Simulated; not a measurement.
# HoS2Tl, a composed functional: a self-consistent calculation at fixed positions

Program: an electronic-structure code (development build), plane waves with its own PAW datasets. The cell is a known structure type with other elements put in, at an estimated volume. It was generated, and needn't be a real material.

## Input

Lengths are in Å, energies in eV and positions fractional. Keys for the starting density, mixing and convergence are left out.

```yaml
crystal:
  lattice:
    - [1.971809, 3.415273, 0.0]
    - [-1.971809, 3.415273, 0.0]
    - [-1.971809, 1.138421, 7.459015]
  atoms:
    - { symbol: Ho, position: [0.0, 0.0, 0.0], spin: 4.0 }
    - { symbol: S, position: [0.264, 0.472, 0.792], spin: 0.0 }
    - { symbol: S, position: [0.736, 0.528, 0.208], spin: 0.0 }
    - { symbol: Tl, position: [0.5, 0.0, 0.5], spin: 0.0 }
kpoints:
  mp_grid: { grid: [3, 3, 1], shift: [0, 0, 0] }
magnetization:
  spin_polarized: true
scf:
  occupations: { method: cold, width: 0.1412 }
hamiltonian:
  pseudopotentials: { kind: paw }
  xc: { exchange: pbe, correlation: pbe, exx: { coeff: 0.132 } }
basis:
  ecutwfc: 420
```

## Result

The hybrid ran on the mesh above. Its free energy and density were then corrected to a 5×6×3 mesh, by adding the change that a PBE run showed between the two meshes.

- Free energy: -24573.7993 eV per cell, -6143.4498 eV per atom (its zero depends on the PAW datasets)
- Valence electrons: 46
- Spin: collinear
- Total spin moment of the cell: about 4.0 μB

Electrons near each atom are the smooth valence density's integral over a sphere (radii in Å: Ho 1.40, S 1.32, Tl 1.40). The spheres may overlap, only waves up to 11 Å⁻¹ are summed, and the values aren't ionic charges. The spin moments are the program's own, from other spheres that don't overlap.

| Atom | Electrons | Spin moment, μB |
|---|---|---|
| Ho 1 | 18.72 | 3.95 |
| S 2 | 5.38 | 0.01 |
| S 3 | 5.38 | 0.01 |
| Tl 4 | 11.17 | 0.00 |

Long-wave Fourier components of the smooth valence density, as its integral over the cell times exp(-iG·r), in electrons:

| h k l | d, Å | Re | Im |
|---|---|---|---|
| 0 0 1 | 7.459 | 10.4 | 0.00 |
| 0 0 2 | 3.729 | 17.3 | 0.00 |
| 0 1 1 | 3.376 | 6.03 | 0.00 |
| 1 1 0 | 3.376 | 6.04 | 0.00 |
| 1 0 0 | 3.376 | 6.04 | 0.00 |
| 0 1 0 | 3.267 | 15.6 | 0.00 |
| 1 1 1 | 3.267 | 15.6 | 0.00 |
| 1 0 -1 | 3.267 | 15.6 | 0.00 |
| 0 1 2 | 2.915 | 24.6 | 0.00 |
| 1 1 -1 | 2.915 | 24.6 | 0.00 |
| 1 0 1 | 2.915 | 24.6 | 0.00 |
| 0 1 -1 | 2.715 | 4.33 | 0.00 |
| 1 0 -2 | 2.715 | 4.34 | 0.00 |
| 1 1 2 | 2.715 | 4.34 | 0.00 |

This state isn't known to be the ground state. An open f shell has many self-consistent states, and a run often ends in a higher one.
